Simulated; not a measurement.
# Ag2YIn, PBEsol: a self-consistent calculation at fixed positions

Program: an electronic-structure code (development build), plane waves with its own PAW datasets. The cell matches entry 1509655 of the Crystallography Open Database, at 0.999 times its volume per atom.

## Input

Lengths are in Å, energies in eV and positions fractional. Keys for the starting density, mixing and convergence are left out.

```yaml
crystal:
  lattice:
    - [0.0, 3.455352, 3.455352]
    - [3.455352, 0.0, 3.455352]
    - [3.455352, 3.455352, 0.0]
  atoms:
    - { symbol: Ag, position: [0.25, 0.25, 0.25] }
    - { symbol: Ag, position: [0.75, 0.75, 0.75] }
    - { symbol: "Y", position: [0.5, 0.5, 0.5] }
    - { symbol: In, position: [0.0, 0.0, 0.0] }
kpoints:
  mp_grid: { grid: [5, 5, 5], shift: [0.0, 0.0, 0.0] }
magnetization:
  spin_polarized: false
scf:
  occupations: { method: fermi_dirac }
  lower_state_search: "off"
hamiltonian:
  pseudopotentials: { kind: paw }
  xc: pbesol
basis:
  ecutwfc: 420
```

## Result

- Free energy: -24366.6753 eV per cell, -6091.6688 eV per atom (its zero depends on the PAW datasets)
- Energy extrapolated to zero smearing: -24366.6514 eV per cell
- Valence electrons: 62
- k-points at the start of the run: 10
- Spin: not polarised

Electrons near each atom are the smooth valence density's integral over a sphere (radii in Å: Ag 1.40, Y 1.40, In 1.40). The spheres may overlap, only waves up to 11 Å⁻¹ are summed, and the values aren't ionic charges.

| Atom | Electrons |
|---|---|
| Ag 1 | 18.15 |
| Ag 2 | 18.15 |
| Y 3 | 8.91 |
| In 4 | 11.50 |

Long-wave Fourier components of the smooth valence density, as the integral over the cell of the density times exp(-iG·r), in electrons:

| h k l | d, Å | Re | Im |
|---|---|---|---|
| 0 0 1 | 3.990 | 2.44 | 0.00 |
| 0 1 0 | 3.990 | 2.44 | 0.00 |
| 1 0 0 | 3.990 | 2.44 | 0.00 |
| 1 1 1 | 3.990 | 2.44 | 0.00 |
| 0 1 1 | 3.455 | -13.2 | 0.00 |
| 1 0 1 | 3.455 | -13.2 | 0.00 |
| 1 1 0 | 3.455 | -13.2 | 0.00 |
| 0 1 -1 | 2.443 | 31.1 | 0.00 |
| 1 0 -1 | 2.443 | 31.1 | 0.00 |
| 1 1 2 | 2.443 | 31.1 | 0.00 |
| 1 2 1 | 2.443 | 31.1 | 0.00 |
| 1 -1 0 | 2.443 | 31.1 | 0.00 |
| 2 1 1 | 2.443 | 31.1 | 0.00 |
| 0 1 2 | 2.084 | 1.91 | 0.00 |

This state isn't known to be the ground state.
